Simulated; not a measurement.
# O8Mn2Ge2, PBE: a self-consistent calculation at fixed positions

Program: an electronic-structure code (development build), plane waves with its own PAW datasets. The cell is a known structure type with other elements put in, then strained and with its atoms displaced. It was generated, and needn't be a real material.

## Input

Lengths are in Å, energies in eV and positions fractional. Keys for the starting density, mixing and convergence are left out.

```yaml
crystal:
  lattice:
    - [3.64496, -0.00793, 0.000152]
    - [1.837884, -7.074114, 0.001329]
    - [-0.000219, 0.00093, -5.23544]
  atoms:
    - { symbol: O, position: [0.206971, 0.623872, 0.519138] }
    - { symbol: O, position: [0.804319, 0.379619, 0.013178] }
    - { symbol: O, position: [0.819836, 0.369674, 0.486362] }
    - { symbol: O, position: [0.181467, 0.624174, 0.981235] }
    - { symbol: Mn, position: [0.092663, 0.826131, 0.756906], spin: 4.5 }
    - { symbol: Mn, position: [0.924695, 0.166654, 0.244276], spin: 4.5 }
    - { symbol: Ge, position: [0.294898, 0.373517, 0.758861] }
    - { symbol: Ge, position: [0.678015, 0.623089, 0.249939] }
    - { symbol: O, position: [0.592293, 0.81503, 0.745157] }
    - { symbol: O, position: [0.411944, 0.177724, 0.253957] }
    - { symbol: O, position: [0.000893, 0.001667, 0.004252] }
    - { symbol: O, position: [0.986195, 0.997802, 0.49185] }
kpoints:
  mp_grid: { grid: [5, 3, 4], shift: [0.0, 0.5, 0.5] }
magnetization:
  spin_polarized: true
scf:
  occupations: { method: fermi_dirac }
hamiltonian:
  pseudopotentials: { kind: paw }
  xc: pbe
basis:
  ecutwfc: 420
```

## Result

- Free energy: -20919.6996 eV per cell, -1743.3083 eV per atom (its zero depends on the PAW datasets)
- Energy extrapolated to zero smearing: -20919.5801 eV per cell
- Valence electrons: 106
- k-points at the start of the run: 30
- Spin: collinear
- Total spin moment of the cell: about 0.2 μB

Electrons near each atom are the smooth valence density's integral over a sphere (radii in Å: O 0.95, Mn 1.40, Ge 1.40). The spheres may overlap, only waves up to 11 Å⁻¹ are summed, and the values aren't ionic charges. The spin moments are the program's own, from other spheres that don't overlap.

| Atom | Electrons | Spin moment, μB |
|---|---|---|
| O 1 | 5.59 | -0.03 |
| O 2 | 5.61 | 0.00 |
| O 3 | 5.58 | 0.00 |
| O 4 | 5.62 | -0.03 |
| Mn 5 | 16.49 | 1.24 |
| Mn 6 | 16.76 | -1.01 |
| Ge 7 | 12.61 | 0.01 |
| Ge 8 | 12.60 | -0.02 |
| O 9 | 5.62 | -0.08 |
| O 10 | 5.62 | 0.08 |
| O 11 | 5.69 | 0.00 |
| O 12 | 5.63 | 0.01 |

Long-wave Fourier components of the smooth valence density, as its integral over the cell times exp(-iG·r), in electrons:

| h k l | d, Å | Re | Im |
|---|---|---|---|
| 0 1 0 | 7.070 | -4.77 | 0.18 |
| 0 0 1 | 5.235 | 1.35 | -0.07 |
| 0 1 -1 | 4.208 | 15.9 | 0.92 |
| 0 1 1 | 4.207 | -16.5 | -1.44 |
| 0 2 0 | 3.535 | -8.45 | -0.82 |
| 1 1 0 | 3.533 | 19.9 | -1.23 |
| 1 0 0 | 3.526 | 20.2 | -1.28 |
| 0 2 -1 | 2.930 | 40.7 | 2.12 |
| 0 2 1 | 2.929 | -40.2 | -1.45 |
| 1 1 -1 | 2.929 | 24.4 | 1.73 |
| 1 1 1 | 2.929 | -24.1 | -1.09 |
| 1 0 1 | 2.925 | 25.5 | 0.13 |
| 1 0 -1 | 2.925 | -23.4 | -1.30 |
| 1 2 0 | 2.889 | 10.2 | 2.45 |

This state isn't known to be the ground state.
